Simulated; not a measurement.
# Cr2Sb2, PBE: a self-consistent calculation at fixed positions

Program: an electronic-structure code (development build), plane waves with its own PAW datasets. The cell is a known structure type with other elements put in, at an estimated volume. It was generated, and needn't be a real material.

## Input

Lengths are in Å, energies in eV and positions fractional. Keys for the starting density, mixing and convergence are left out.

```yaml
crystal:
  lattice:
    - [2.83423315, 2.83423315, 0.0]
    - [-2.83423315, 2.83423315, 0.0]
    - [0.0, 0.0, 5.66846629]
  atoms:
    - { symbol: Cr, position: [0.0, 0.0, 0.0], spin: 3.0 }
    - { symbol: Cr, position: [0.5, 0.5, 0.5], spin: 3.0 }
    - { symbol: Sb, position: [0.0, 0.0, 0.5] }
    - { symbol: Sb, position: [0.5, 0.5, 0.0] }
kpoints:
  mp_grid: { grid: [5, 5, 3], shift: [0.0, 0.0, 0.5] }
magnetization:
  spin_polarized: true
scf:
  occupations: { method: fermi_dirac, width: 0.0101 }
hamiltonian:
  pseudopotentials: { kind: paw }
  xc: pbe
basis:
  ecutwfc: 420
```

## Result

- Free energy: -19723.2430 eV per cell, -4930.8107 eV per atom (its zero depends on the PAW datasets)
- Energy extrapolated to zero smearing: -19723.2424 eV per cell
- Valence electrons: 58
- k-points at the start of the run: 12
- Spin: collinear
- Total spin moment of the cell: about 6.2 μB

Electrons near each atom are the smooth valence density's integral over a sphere (radii in Å: Cr 1.40, Sb 1.40). The spheres may overlap, only waves up to 11 Å⁻¹ are summed, and the values aren't ionic charges. The spin moments are the program's own, from other spheres that don't overlap.

| Atom | Electrons | Spin moment, μB |
|---|---|---|
| Cr 1 | 13.01 | 3.19 |
| Cr 2 | 13.01 | 3.19 |
| Sb 3 | 13.18 | -0.21 |
| Sb 4 | 13.18 | -0.21 |

Long-wave Fourier components of the smooth valence density, as the integral over the cell of the density times exp(-iG·r), in electrons:

| h k l | d, Å | Re | Im |
|---|---|---|---|
| 0 1 1 | 3.273 | 0.72 | 0.00 |
| 0 1 -1 | 3.273 | 0.72 | 0.00 |
| 1 0 1 | 3.273 | 0.72 | 0.00 |
| 1 0 -1 | 3.273 | 0.72 | 0.00 |
| 1 1 0 | 2.834 | 34.8 | 0.00 |
| 1 -1 0 | 2.834 | 34.8 | 0.00 |
| 0 0 2 | 2.834 | 34.8 | 0.00 |
| 0 2 0 | 2.004 | 25.1 | 0.00 |
| 2 0 0 | 2.004 | 25.1 | 0.00 |
| 1 1 2 | 2.004 | 25.1 | 0.00 |
| 1 1 -2 | 2.004 | 25.1 | 0.00 |
| 1 -1 2 | 2.004 | 25.1 | 0.00 |
| 1 -1 -2 | 2.004 | 25.1 | 0.00 |
| 1 2 1 | 1.709 | 1.58 | 0.00 |

This state isn't known to be the ground state.
